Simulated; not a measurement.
# Ca2Hg2, r2SCAN: a self-consistent calculation at fixed positions

Program: an electronic-structure code (development build), plane waves with its own PAW datasets. The cell is a known structure type with other elements put in, at an estimated volume. It was generated, and needn't be a real material.

## Input

Lengths are in Å, energies in eV and positions fractional. Keys for the starting density, mixing and convergence are left out.

```yaml
crystal:
  lattice:
    - [3.241491, 0.0, 0.0]
    - [0.0, 3.241491, 0.0]
    - [0.0, 0.0, 9.994597]
  atoms:
    - { symbol: Ca, position: [0.0, 0.5, 0.608] }
    - { symbol: Ca, position: [0.5, 0.0, 0.392] }
    - { symbol: Hg, position: [0.0, 0.5, 0.13] }
    - { symbol: Hg, position: [0.5, 0.0, 0.87] }
kpoints:
  mp_grid: { grid: [6, 6, 2], shift: [0.0, 0.0, 0.5] }
magnetization:
  spin_polarized: false
scf:
  occupations: { method: fermi_dirac }
  lower_state_search: "off"
hamiltonian:
  pseudopotentials: { kind: paw }
  xc: r2scan
basis:
  ecutwfc: 500
```

## Result

- Free energy: -31298.1875 eV per cell, -7824.5469 eV per atom (its zero depends on the PAW datasets)
- Energy extrapolated to zero smearing: -31298.1381 eV per cell
- Valence electrons: 60
- k-points at the start of the run: 10
- Spin: not polarised

Electrons near each atom are the smooth valence density's integral over a sphere (radii in Å: Ca 1.40, Hg 1.40). The spheres may overlap, only waves up to 11 Å⁻¹ are summed, and the values aren't ionic charges.

| Atom | Electrons |
|---|---|
| Ca 1 | 8.60 |
| Ca 2 | 8.60 |
| Hg 3 | 18.53 |
| Hg 4 | 18.53 |

Long-wave Fourier components of the smooth valence density, as its integral over the cell times exp(-iG·r), in electrons:

| h k l | d, Å | Re | Im |
|---|---|---|---|
| 0 0 1 | 9.995 | 11.6 | 0.00 |
| 0 0 2 | 4.997 | 1.23 | 0.00 |
| 0 0 3 | 3.332 | -15.6 | 0.00 |
| 0 1 1 | 3.083 | 0.00 | 11.6 |
| 0 1 -1 | 3.083 | 0.00 | -11.6 |
| 1 0 1 | 3.083 | 0.00 | -11.6 |
| 1 0 -1 | 3.083 | 0.00 | 11.6 |
| 0 1 2 | 2.720 | 0.00 | 32.8 |
| 0 1 -2 | 2.720 | 0.00 | -32.8 |
| 1 0 2 | 2.720 | 0.00 | -32.8 |
| 1 0 -2 | 2.720 | 0.00 | 32.8 |
| 0 0 4 | 2.499 | -29.4 | 0.00 |
| 0 1 3 | 2.323 | 0.00 | 4.41 |
| 0 1 -3 | 2.323 | 0.00 | -4.41 |

This state isn't known to be the ground state.
